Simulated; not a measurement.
# Mo2InO8Rb, r2SCAN: a self-consistent calculation at fixed positions

Program: an electronic-structure code (development build), plane waves with its own PAW datasets. The cell matches entry 1524298 of the Crystallography Open Database, at 1.042 times its volume per atom.

## Input

Lengths are in Å, energies in eV and positions fractional. Keys for the starting density, mixing and convergence are left out.

```yaml
crystal:
  lattice:
    - [5.896873, 0.0, 0.0]
    - [-2.948437, 5.106842, 0.0]
    - [0.0, 0.0, 7.727671]
  atoms:
    - { symbol: Mo, position: [0.3333, 0.6667, 0.24013] }
    - { symbol: Mo, position: [0.6667, 0.3333, 0.75987] }
    - { symbol: In, position: [0.0, 0.0, 0.0] }
    - { symbol: O, position: [0.3333, 0.6667, 0.4935] }
    - { symbol: O, position: [0.6667, 0.3333, 0.5065] }
    - { symbol: Rb, position: [0.0, 0.0, 0.5] }
    - { symbol: O, position: [0.151, 0.302, 0.1738] }
    - { symbol: O, position: [0.698, 0.849, 0.1738] }
    - { symbol: O, position: [0.151, 0.849, 0.1738] }
    - { symbol: O, position: [0.302, 0.151, 0.8262] }
    - { symbol: O, position: [0.849, 0.698, 0.8262] }
    - { symbol: O, position: [0.849, 0.151, 0.8262] }
kpoints:
  mp_grid: { grid: [4, 4, 3], shift: [0.0, 0.0, 0.5] }
magnetization:
  spin_polarized: false
scf:
  occupations: { method: fermi_dirac }
  lower_state_search: "off"
hamiltonian:
  pseudopotentials: { kind: paw }
  xc: r2scan
total_charge: -1
basis:
  ecutwfc: 500
```

## Result

- Free energy: -23368.3112 eV per cell, -1947.3593 eV per atom (its zero depends on the PAW datasets)
- Energy extrapolated to zero smearing: -23368.1796 eV per cell
- Valence electrons: 99
- k-points at the start of the run: 17
- Spin: not polarised

Electrons near each atom are the smooth valence density's integral over a sphere (radii in Å: Mo 1.40, In 1.40, O 0.95, Rb 1.40). The spheres may overlap, only waves up to 11 Å⁻¹ are summed, and the values aren't ionic charges.

| Atom | Electrons |
|---|---|
| Mo 1 | 12.96 |
| Mo 2 | 12.96 |
| In 3 | 12.05 |
| O 4 | 5.52 |
| O 5 | 5.52 |
| Rb 6 | 7.48 |
| O 7 | 5.70 |
| O 8 | 5.70 |
| O 9 | 5.70 |
| O 10 | 5.70 |
| O 11 | 5.70 |
| O 12 | 5.70 |

Long-wave Fourier components of the smooth valence density, as its integral over the cell times exp(-iG·r), in electrons:

| h k l | d, Å | Re | Im |
|---|---|---|---|
| 0 0 1 | 7.728 | 9.72 | 0.00 |
| 1 -1 0 | 5.107 | 9.86 | 0.00 |
| 0 1 0 | 5.107 | 9.88 | 0.00 |
| 1 0 0 | 5.107 | 9.88 | 0.00 |
| 1 -1 1 | 4.261 | 36.1 | 0.00 |
| 1 -1 -1 | 4.261 | -11.3 | 0.00 |
| 0 1 1 | 4.261 | 36.1 | 0.00 |
| 0 1 -1 | 4.261 | -11.3 | 0.00 |
| 1 0 1 | 4.261 | -11.3 | 0.00 |
| 1 0 -1 | 4.261 | 36.1 | 0.00 |
| 0 0 2 | 3.864 | -11.4 | 0.00 |
| 1 -1 2 | 3.081 | 16.6 | 0.00 |
| 1 -1 -2 | 3.081 | 4.50 | 0.00 |
| 0 1 2 | 3.081 | 16.6 | 0.00 |

This state isn't known to be the ground state.
